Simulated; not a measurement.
# NiF3, HSE06: a self-consistent calculation at fixed positions

Program: an electronic-structure code (development build), plane waves with its own PAW datasets. The cell is a crystal's, with a point defect. It was generated, and needn't be a real material.

## Input

Lengths are in Å, energies in eV and positions fractional. Keys for the starting density, mixing and convergence are left out.

```yaml
crystal:
  lattice:
    - [4.00379, -0.024761, -0.031686]
    - [-0.024761, 3.974468, 0.012279]
    - [-0.031686, 0.012279, 3.991222]
  atoms:
    - { symbol: Ni, position: [0.523152, 0.497739, 0.507665], spin: 2.0 }
    - { symbol: F, position: [0.48229, 0.50552, 0.998963] }
    - { symbol: F, position: [0.988707, 0.495555, 0.492578] }
    - { symbol: F, position: [0.492958, 0.998599, 0.485944] }
kpoints:
  mp_grid: { grid: [5, 5, 5], shift: [0, 0, 0] }
magnetization:
  spin_polarized: true
scf:
  occupations: { method: fermi_dirac }
hamiltonian:
  pseudopotentials: { kind: paw }
  xc: hse06
basis:
  ecutwfc: 420
```

## Result

- Free energy: -8260.4027 eV per cell, -2065.1007 eV per atom (its zero depends on the PAW datasets)
- Energy extrapolated to zero smearing: -8260.4027 eV per cell
- Valence electrons: 39
- k-points at the start of the run: 63
- Spin: collinear
- Total spin moment of the cell: about 3.0 μB

Electrons near each atom are the smooth valence density's integral over a sphere (radii in Å: Ni 1.38, F 0.96). The spheres may overlap, only waves up to 11 Å⁻¹ are summed, and the values aren't ionic charges. The spin moments are the program's own, from other spheres that don't overlap.

| Atom | Electrons | Spin moment, μB |
|---|---|---|
| Ni 1 | 17.25 | 2.31 |
| F 2 | 6.71 | 0.19 |
| F 3 | 6.71 | 0.22 |
| F 4 | 6.71 | 0.19 |

Long-wave Fourier components of the smooth valence density, as its integral over the cell times exp(-iG·r), in electrons:

| h k l | d, Å | Re | Im |
|---|---|---|---|
| 1 0 0 | 4.003 | -20.5 | 1.61 |
| 0 0 1 | 3.991 | -20.6 | -0.09 |
| 0 1 0 | 3.974 | -20.6 | -0.11 |
| 1 0 -1 | 2.849 | 7.38 | -2.19 |
| 1 -1 0 | 2.838 | 7.24 | -1.72 |
| 0 1 1 | 2.825 | 7.38 | -0.41 |
| 0 1 -1 | 2.808 | 7.41 | 1.34 |
| 1 0 1 | 2.804 | 7.22 | -3.04 |
| 1 1 0 | 2.803 | 7.29 | -2.10 |
| 1 -1 -1 | 2.330 | 2.38 | 1.69 |
| 1 1 -1 | 2.301 | 2.31 | 1.36 |
| 1 -1 1 | 2.296 | 2.41 | 4.05 |
| 1 1 1 | 2.287 | 2.33 | 3.74 |
| 2 0 0 | 2.002 | 21.8 | -1.19 |

This state isn't known to be the ground state.
